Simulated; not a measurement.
# La2N4, r2SCAN: a self-consistent calculation at fixed positions

Program: an electronic-structure code (development build), plane waves with its own PAW datasets. The cell is a known structure type with other elements put in, at an estimated volume. It was generated, and needn't be a real material.

## Input

Lengths are in Å, energies in eV and positions fractional. Keys for the starting density, mixing and convergence are left out.

```yaml
crystal:
  lattice:
    - [0.0, 3.784785, 3.784785]
    - [3.784785, 0.0, 3.784785]
    - [3.784785, 3.784785, 0.0]
  atoms:
    - { symbol: La, position: [0.0, 0.0, 0.0] }
    - { symbol: La, position: [0.25, 0.25, 0.25] }
    - { symbol: "N", position: [0.625, 0.625, 0.625] }
    - { symbol: "N", position: [0.125, 0.625, 0.625] }
    - { symbol: "N", position: [0.625, 0.625, 0.125] }
    - { symbol: "N", position: [0.625, 0.125, 0.625] }
kpoints:
  mp_grid: { grid: [4, 4, 4], shift: [0.0, 0.0, 0.0] }
magnetization:
  spin_polarized: false
scf:
  occupations: { method: fermi_dirac }
  lower_state_search: "off"
hamiltonian:
  pseudopotentials: { kind: paw }
  xc: r2scan
basis:
  ecutwfc: 500
```

## Result

- Free energy: -14059.1233 eV per cell, -2343.1872 eV per atom (its zero depends on the PAW datasets)
- Energy extrapolated to zero smearing: -14059.0529 eV per cell
- Valence electrons: 42
- k-points at the start of the run: 8
- Spin: not polarised

Electrons near each atom are the smooth valence density's integral over a sphere (radii in Å: La 1.40, N 1.02). The spheres may overlap, only waves up to 11 Å⁻¹ are summed, and the values aren't ionic charges.

| Atom | Electrons |
|---|---|
| La 1 | 8.09 |
| La 2 | 8.09 |
| N 3 | 4.27 |
| N 4 | 4.27 |
| N 5 | 4.27 |
| N 6 | 4.27 |

Long-wave Fourier components of the smooth valence density, as its integral over the cell times exp(-iG·r), in electrons:

| h k l | d, Å | Re | Im |
|---|---|---|---|
| 0 0 1 | 4.370 | 0.40 | -0.40 |
| 0 1 0 | 4.370 | 0.40 | -0.40 |
| 1 0 0 | 4.370 | 0.40 | -0.40 |
| 1 1 1 | 4.370 | 0.40 | 0.40 |
| 0 1 -1 | 2.676 | 6.16 | 0.00 |
| 1 0 -1 | 2.676 | 6.16 | 0.00 |
| 1 1 2 | 2.676 | 6.16 | 0.00 |
| 1 2 1 | 2.676 | 6.16 | 0.00 |
| 1 -1 0 | 2.676 | 6.16 | 0.00 |
| 2 1 1 | 2.676 | 6.16 | 0.00 |
| 0 1 2 | 2.282 | 5.70 | 5.70 |
| 0 2 1 | 2.282 | 5.70 | 5.70 |
| 1 0 2 | 2.282 | 5.70 | 5.70 |
| 1 1 -1 | 2.282 | 5.70 | -5.70 |

This state isn't known to be the ground state.
